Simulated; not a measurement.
# TmS2Gd, revPBE: a self-consistent calculation at fixed positions

Program: an electronic-structure code (development build), plane waves with its own PAW datasets. The cell is a known structure type with other elements put in, at an estimated volume. It was generated, and needn't be a real material.

## Input

Lengths are in Å, energies in eV and positions fractional. Keys for the starting density, mixing and convergence are left out.

```yaml
crystal:
  lattice:
    - [4.017125, 0.0, 0.0]
    - [-2.008562, 3.478933, 0.0]
    - [-2.008562, 1.159641, 6.759457]
  atoms:
    - { symbol: Tm, position: [0.0, 0.0, 0.0] }
    - { symbol: S, position: [0.25731, 0.74269, 0.77193] }
    - { symbol: S, position: [0.74269, 0.25731, 0.22807] }
    - { symbol: Gd, position: [0.5, 0.5, 0.5] }
kpoints:
  mp_grid: { grid: [5, 5, 3], shift: [0.5, 0.5, 0.5] }
magnetization:
  spin_polarized: false
scf:
  occupations: { method: fermi_dirac, width: 0.076 }
  lower_state_search: "off"
hamiltonian:
  pseudopotentials: { kind: paw }
  xc: revpbe
basis:
  ecutwfc: 420
```

## Result

- Free energy: -24070.1650 eV per cell, -6017.5413 eV per atom (its zero depends on the PAW datasets)
- Energy extrapolated to zero smearing: -24069.7663 eV per cell
- Valence electrons: 53
- k-points at the start of the run: 24
- Spin: not polarised

Electrons near each atom are the smooth valence density's integral over a sphere (radii in Å: Tm 1.40, S 1.32, Gd 1.40). The spheres may overlap, only waves up to 11 Å⁻¹ are summed, and the values aren't ionic charges.

| Atom | Electrons |
|---|---|
| Tm 1 | 20.90 |
| S 2 | 5.41 |
| S 3 | 5.41 |
| Gd 4 | 15.80 |

Long-wave Fourier components of the smooth valence density, as its integral over the cell times exp(-iG·r), in electrons:

| h k l | d, Å | Re | Im |
|---|---|---|---|
| 0 0 1 | 6.760 | 6.57 | 0.00 |
| 1 0 0 | 3.429 | 4.95 | 0.00 |
| 1 -1 -1 | 3.429 | 4.95 | 0.00 |
| 0 1 0 | 3.429 | 4.95 | 0.00 |
| 0 0 2 | 3.380 | 22.2 | 0.00 |
| 1 0 -1 | 3.291 | 21.8 | 0.00 |
| 1 -1 0 | 3.291 | 21.8 | 0.00 |
| 0 1 1 | 3.291 | 21.8 | 0.00 |
| 1 0 1 | 2.869 | 30.5 | 0.00 |
| 0 1 -1 | 2.869 | 30.5 | 0.00 |
| 1 -1 -2 | 2.869 | 30.5 | 0.00 |
| 1 -1 1 | 2.641 | 4.27 | 0.00 |
| 0 1 2 | 2.641 | 4.27 | 0.00 |
| 1 0 -2 | 2.641 | 4.27 | 0.00 |

This state isn't known to be the ground state.
